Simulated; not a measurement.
# Zr2Au, r2SCAN: a self-consistent calculation at fixed positions

Program: an electronic-structure code (development build), plane waves with its own PAW datasets. The cell is a known structure type with other elements put in, then strained and with its atoms displaced. It was generated, and needn't be a real material.

## Input

Lengths are in Å, energies in eV and positions fractional. Keys for the starting density, mixing and convergence are left out.

```yaml
crystal:
  lattice:
    - [-0.022529, 3.12267, 0.01419]
    - [3.040476, -0.022529, -0.057433]
    - [1.612126, 1.524584, -5.548013]
  atoms:
    - { symbol: Zr, position: [0.329786, 0.332241, 0.329162] }
    - { symbol: Zr, position: [0.670362, 0.664212, 0.687828] }
    - { symbol: Au, position: [0.025649, 0.009763, 0.981319] }
kpoints:
  mp_grid: { grid: [6, 6, 3], shift: [0.5, 0.5, 0.5] }
magnetization:
  spin_polarized: false
scf:
  occupations: { method: fermi_dirac }
  lower_state_search: "off"
hamiltonian:
  pseudopotentials: { kind: paw }
  xc: r2scan
basis:
  ecutwfc: 500
```

## Result

- Free energy: -21553.7552 eV per cell, -7184.5851 eV per atom (its zero depends on the PAW datasets)
- Energy extrapolated to zero smearing: -21553.7269 eV per cell
- Valence electrons: 43
- k-points at the start of the run: 54
- Spin: not polarised

Electrons near each atom are the smooth valence density's integral over a sphere (radii in Å: Zr 1.40, Au 1.40). The spheres may overlap, only waves up to 11 Å⁻¹ are summed, and the values aren't ionic charges.

| Atom | Electrons |
|---|---|
| Zr 1 | 10.30 |
| Zr 2 | 10.44 |
| Au 3 | 18.30 |

Long-wave Fourier components of the smooth valence density, as its integral over the cell times exp(-iG·r), in electrons:

| h k l | d, Å | Re | Im |
|---|---|---|---|
| 0 0 1 | 5.523 | 7.94 | 2.36 |
| 1 0 0 | 3.011 | 5.91 | -1.88 |
| 1 0 1 | 2.998 | 4.79 | -0.16 |
| 0 1 1 | 2.958 | 5.02 | 0.91 |
| 0 1 0 | 2.902 | 5.64 | -0.75 |
| 0 0 2 | 2.762 | 3.90 | 3.26 |
| 1 0 -1 | 2.392 | 17.4 | -2.07 |
| 0 1 2 | 2.388 | 17.5 | 0.77 |
| 1 0 2 | 2.371 | 17.4 | -0.23 |
| 0 1 -1 | 2.302 | 16.6 | -1.03 |
| 1 -1 0 | 2.193 | 15.6 | -0.90 |
| 1 1 1 | 2.162 | 15.2 | -1.15 |
| 1 -1 -1 | 2.062 | 4.23 | -1.71 |
| 1 1 2 | 2.028 | 5.04 | 0.29 |

This state isn't known to be the ground state.
